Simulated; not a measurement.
# Si2Hf2Se2, a composed functional: a self-consistent calculation at fixed positions

Program: an electronic-structure code (development build), plane waves with its own PAW datasets. The cell is a known structure type with other elements put in, then strained and with its atoms displaced. It was generated, and needn't be a real material.

## Input

Lengths are in Å, energies in eV and positions fractional. Keys for the starting density, mixing and convergence are left out.

```yaml
crystal:
  lattice:
    - [3.892206, 0.090091, 0.077523]
    - [0.090091, 3.533926, 0.167867]
    - [0.170507, 0.369213, 7.910493]
  atoms:
    - { symbol: Si, position: [0.97247, 0.022323, 0.983038] }
    - { symbol: Si, position: [0.501134, 0.517443, 0.999578] }
    - { symbol: Hf, position: [0.002466, 0.590632, 0.28307] }
    - { symbol: Hf, position: [0.440957, 0.029177, 0.742265] }
    - { symbol: Se, position: [0.967739, 0.503423, 0.618947] }
    - { symbol: Se, position: [0.531702, 0.061066, 0.381544] }
kpoints:
  mp_grid: { grid: [3, 3, 2], shift: [0, 0, 0] }
magnetization:
  spin_polarized: false
scf:
  occupations: { method: gaussian, width: 0.0501 }
hamiltonian:
  pseudopotentials: { kind: paw }
  xc:
    exchange: pbe
    correlation: pbe
    exx: { coeff: 0.228, omega: 0.326 }
basis:
  ecutwfc: 420
```

## Result

The hybrid ran on the mesh above. Its free energy and density were then corrected to a 5×5×3 mesh, by adding the change that a PBE run showed between the two meshes.

- Free energy: -43661.1185 eV per cell, -7276.8531 eV per atom (its zero depends on the PAW datasets)
- Valence electrons: 92
- k-points at the start of the run: 10
- Spin: not polarised

Electrons near each atom are the smooth valence density's integral over a sphere (radii in Å: Si 1.40, Hf 1.40, Se 1.40). The spheres may overlap, only waves up to 11 Å⁻¹ are summed, and the values aren't ionic charges.

| Atom | Electrons |
|---|---|
| Si 1 | 3.52 |
| Si 2 | 3.49 |
| Hf 3 | 23.97 |
| Hf 4 | 24.08 |
| Se 5 | 15.32 |
| Se 6 | 15.32 |

Long-wave Fourier components of the smooth valence density, as its integral over the cell times exp(-iG·r), in electrons:

| h k l | d, Å | Re | Im |
|---|---|---|---|
| 0 0 1 | 7.880 | -21.5 | 0.92 |
| 0 0 2 | 3.940 | -32.6 | 6.59 |
| 1 0 0 | 3.886 | 1.28 | -2.26 |
| 1 0 1 | 3.539 | 3.51 | -23.3 |
| 0 1 0 | 3.519 | 1.86 | 2.56 |
| 1 0 -1 | 3.434 | -9.57 | 17.2 |
| 0 1 1 | 3.330 | 13.0 | 19.5 |
| 0 1 -1 | 3.108 | -6.81 | -16.5 |
| 1 0 2 | 2.821 | -0.36 | -5.42 |
| 0 1 2 | 2.755 | -3.21 | 7.45 |
| 1 0 -2 | 2.716 | 0.60 | 18.4 |
| 1 1 0 | 2.670 | -45.9 | 9.51 |
| 0 0 3 | 2.627 | 24.8 | -2.59 |
| 1 1 1 | 2.607 | 34.4 | -7.97 |

This state isn't known to be the ground state.
